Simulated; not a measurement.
# Mg2Tl2V2Cl2O2, PBE: a self-consistent calculation at fixed positions

Program: an electronic-structure code (development build), plane waves with its own PAW datasets. The cell is a stack of two films. It was generated, and needn't be a real material.

## Input

Lengths are in Å, energies in eV and positions fractional. Keys for the starting density, mixing and convergence are left out.

```yaml
crystal:
  lattice:
    - [3.453271, 0.053172, 0.077835]
    - [-0.056856, -3.639974, -0.101285]
    - [0.358248, 0.435976, 15.575797]
  atoms:
    - { symbol: Mg, position: [0.398025, 0.151487, 0.075381] }
    - { symbol: Mg, position: [0.407537, 0.056567, 0.295271] }
    - { symbol: Tl, position: [0.894171, 0.596806, 0.190154] }
    - { symbol: Tl, position: [0.89223, 0.530013, 0.409668] }
    - { symbol: V, position: [0.881059, 0.497164, 0.800494] }
    - { symbol: V, position: [0.333908, 0.922777, 0.665202] }
    - { symbol: Cl, position: [0.354469, 0.474001, 0.889101] }
    - { symbol: Cl, position: [0.749629, 0.99208, 0.562883] }
    - { symbol: O, position: [0.3804, 0.47271, 0.696521] }
    - { symbol: O, position: [0.792583, 0.944133, 0.747891] }
kpoints:
  mp_grid: { grid: [5, 5, 2], shift: [0.5, 0.0, 0.0] }
magnetization:
  spin_polarized: false
scf:
  occupations: { method: fermi_dirac }
  lower_state_search: "off"
hamiltonian:
  pseudopotentials: { kind: paw }
  xc: pbe
basis:
  ecutwfc: 420
```

## Result

- Free energy: -35856.9032 eV per cell, -3585.6903 eV per atom (its zero depends on the PAW datasets)
- Energy extrapolated to zero smearing: -35856.7413 eV per cell
- Valence electrons: 98
- k-points at the start of the run: 26
- Spin: not polarised

Electrons near each atom are the smooth valence density's integral over a sphere (radii in Å: Mg 1.40, Tl 1.40, V 1.40, Cl 1.28, O 0.95). The spheres may overlap, only waves up to 11 Å⁻¹ are summed, and the values aren't ionic charges.

| Atom | Electrons |
|---|---|
| Mg 1 | 8.76 |
| Mg 2 | 8.95 |
| Tl 3 | 11.44 |
| Tl 4 | 11.30 |
| V 5 | 12.58 |
| V 6 | 13.04 |
| Cl 7 | 6.39 |
| Cl 8 | 6.37 |
| O 9 | 5.74 |
| O 10 | 5.69 |

Long-wave Fourier components of the smooth valence density, as its integral over the cell times exp(-iG·r), in electrons:

| h k l | d, Å | Re | Im |
|---|---|---|---|
| 0 0 1 | 15.546 | -5.65 | 9.13 |
| 0 0 2 | 7.773 | -26.2 | -5.32 |
| 0 0 3 | 5.182 | 1.72 | -13.0 |
| 0 0 4 | 3.887 | -4.87 | 1.91 |
| 0 1 0 | 3.635 | -4.69 | 1.99 |
| 0 1 -1 | 3.583 | -2.33 | -5.93 |
| 0 1 1 | 3.497 | -10.8 | -8.09 |
| 1 0 0 | 3.449 | -2.56 | 1.89 |
| 1 0 1 | 3.400 | -1.70 | -6.15 |
| 0 1 -2 | 3.364 | 0.52 | 11.7 |
| 1 0 -1 | 3.337 | -3.57 | -2.89 |
| 0 1 2 | 3.225 | 4.72 | -24.4 |
| 1 0 2 | 3.206 | -10.6 | 8.58 |
| 0 0 5 | 3.109 | -0.85 | -7.51 |

This state isn't known to be the ground state.
